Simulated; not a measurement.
# K2PtS2, a composed functional: a self-consistent calculation at fixed positions

Program: an electronic-structure code (development build), plane waves with its own PAW datasets. The cell is strained, with displaced atoms. It was generated, and needn't be a real material.

## Input

Lengths are in Å, energies in eV and positions fractional. Keys for the starting density, mixing and convergence are left out.

```yaml
crystal:
  lattice:
    - [0.074648, -0.047856, 3.667452]
    - [4.776974, -3.534767, 1.978333]
    - [4.695795, 3.526124, -1.783499]
  atoms:
    - { symbol: K, position: [0.490232, 0.714363, 0.690046] }
    - { symbol: K, position: [0.45249, 0.343641, 0.322302] }
    - { symbol: Pt, position: [0.92352, 0.062657, 0.983027] }
    - { symbol: S, position: [0.737036, 0.827154, 0.181596] }
    - { symbol: S, position: [0.336425, 0.192337, 0.804528] }
kpoints:
  mp_grid: { grid: [4, 2, 2], shift: [0, 0, 0] }
magnetization:
  spin_polarized: false
scf:
  occupations: { method: cold, width: 0.0217 }
hamiltonian:
  pseudopotentials: { kind: paw }
  xc: { exchange: pbe, correlation: pbe, exx: { coeff: 0.21 } }
basis:
  ecutwfc: 420
```

## Result

The hybrid ran on the mesh above. Its free energy and density were then corrected to a 6×3×3 mesh, by adding the change that a PBE run showed between the two meshes.

- Free energy: -17407.6696 eV per cell, -3481.5339 eV per atom (its zero depends on the PAW datasets)
- Valence electrons: 48
- k-points at the start of the run: 12
- Spin: not polarised

Electrons near each atom are the smooth valence density's integral over a sphere (radii in Å: K 1.40, Pt 1.40, S 1.32). The spheres may overlap, only waves up to 11 Å⁻¹ are summed, and the values aren't ionic charges.

| Atom | Electrons |
|---|---|
| K 1 | 7.85 |
| K 2 | 7.85 |
| Pt 3 | 17.77 |
| S 4 | 5.60 |
| S 5 | 6.27 |

Long-wave Fourier components of the smooth valence density, as the integral over the cell of the density times exp(-iG·r), in electrons:

| h k l | d, Å | Re | Im |
|---|---|---|---|
| 0 1 0 | 5.637 | 12.5 | -5.12 |
| 0 0 1 | 5.631 | 13.1 | 2.03 |
| 0 1 1 | 4.733 | 13.7 | -2.25 |
| 0 1 -1 | 3.506 | 17.3 | -7.01 |
| 1 1 0 | 3.465 | 9.05 | 2.99 |
| 1 0 -1 | 3.371 | 10.5 | 7.46 |
| 1 1 -1 | 3.283 | -1.74 | 0.30 |
| 1 0 0 | 3.213 | -1.90 | 3.79 |
| 0 2 1 | 2.879 | 18.4 | -10.2 |
| 0 1 2 | 2.877 | 20.5 | -4.07 |
| 0 2 0 | 2.818 | -2.10 | -4.45 |
| 0 0 2 | 2.816 | 0.15 | 2.34 |
| 1 2 0 | 2.746 | 14.5 | -3.56 |
| 1 1 1 | 2.703 | 15.6 | 1.80 |

This state isn't known to be the ground state.
